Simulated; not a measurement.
# MnInNi2, r2SCANh: a self-consistent calculation at fixed positions

Program: an electronic-structure code (development build), plane waves with its own PAW datasets. The cell matches entry 1537968 of the Crystallography Open Database, at 1.019 times its volume per atom.

## Input

Lengths are in Å, energies in eV and positions fractional. Keys for the starting density, mixing and convergence are left out.

```yaml
crystal:
  lattice:
    - [0.0, 3.0568, 3.0568]
    - [3.0568, 0.0, 3.0568]
    - [3.0568, 3.0568, 0.0]
  atoms:
    - { symbol: Mn, position: [0.5, 0.5, 0.5] }
    - { symbol: In, position: [0.0, 0.0, 0.0] }
    - { symbol: Ni, position: [0.25, 0.25, 0.25] }
    - { symbol: Ni, position: [0.75, 0.75, 0.75] }
kpoints:
  mp_grid: { grid: [3, 3, 3], shift: [0, 0, 0] }
magnetization:
  spin_polarized: false
scf:
  occupations: { method: fermi_dirac }
hamiltonian:
  pseudopotentials: { kind: paw }
  xc: r2scanh
basis:
  ecutwfc: 500
```

## Result

The hybrid ran on the mesh above. Its free energy and density were then corrected to a 5×5×5 mesh, by adding the change that an r2SCAN run showed between the two meshes.

- Free energy: -21200.2778 eV per cell, -5300.0695 eV per atom (its zero depends on the PAW datasets)
- Valence electrons: 64
- k-points at the start of the run: 4
- Spin: not polarised

Electrons near each atom are the smooth valence density's integral over a sphere (radii in Å: Mn 1.40, In 1.40, Ni 1.38). The spheres may overlap, only waves up to 11 Å⁻¹ are summed, and the values aren't ionic charges.

| Atom | Electrons |
|---|---|
| Mn 1 | 14.34 |
| In 2 | 11.75 |
| Ni 3 | 17.64 |
| Ni 4 | 17.64 |

Long-wave Fourier components of the smooth valence density, as its integral over the cell times exp(-iG·r), in electrons:

| h k l | d, Å | Re | Im |
|---|---|---|---|
| 0 0 1 | 3.530 | -2.74 | 0.00 |
| 0 1 0 | 3.530 | -2.74 | 0.00 |
| 1 0 0 | 3.530 | -2.74 | 0.00 |
| 1 1 1 | 3.530 | -2.74 | 0.00 |
| 0 1 1 | 3.057 | -9.44 | 0.00 |
| 1 0 1 | 3.057 | -9.44 | 0.00 |
| 1 1 0 | 3.057 | -9.44 | 0.00 |
| 0 1 -1 | 2.162 | 35.6 | 0.00 |
| 1 0 -1 | 2.162 | 35.6 | 0.00 |
| 1 1 2 | 2.162 | 35.6 | 0.00 |
| 1 2 1 | 2.162 | 35.6 | 0.00 |
| 1 -1 0 | 2.162 | 35.6 | 0.00 |
| 2 1 1 | 2.162 | 35.6 | 0.00 |
| 0 1 2 | 1.843 | -2.62 | 0.00 |

This state isn't known to be the ground state.
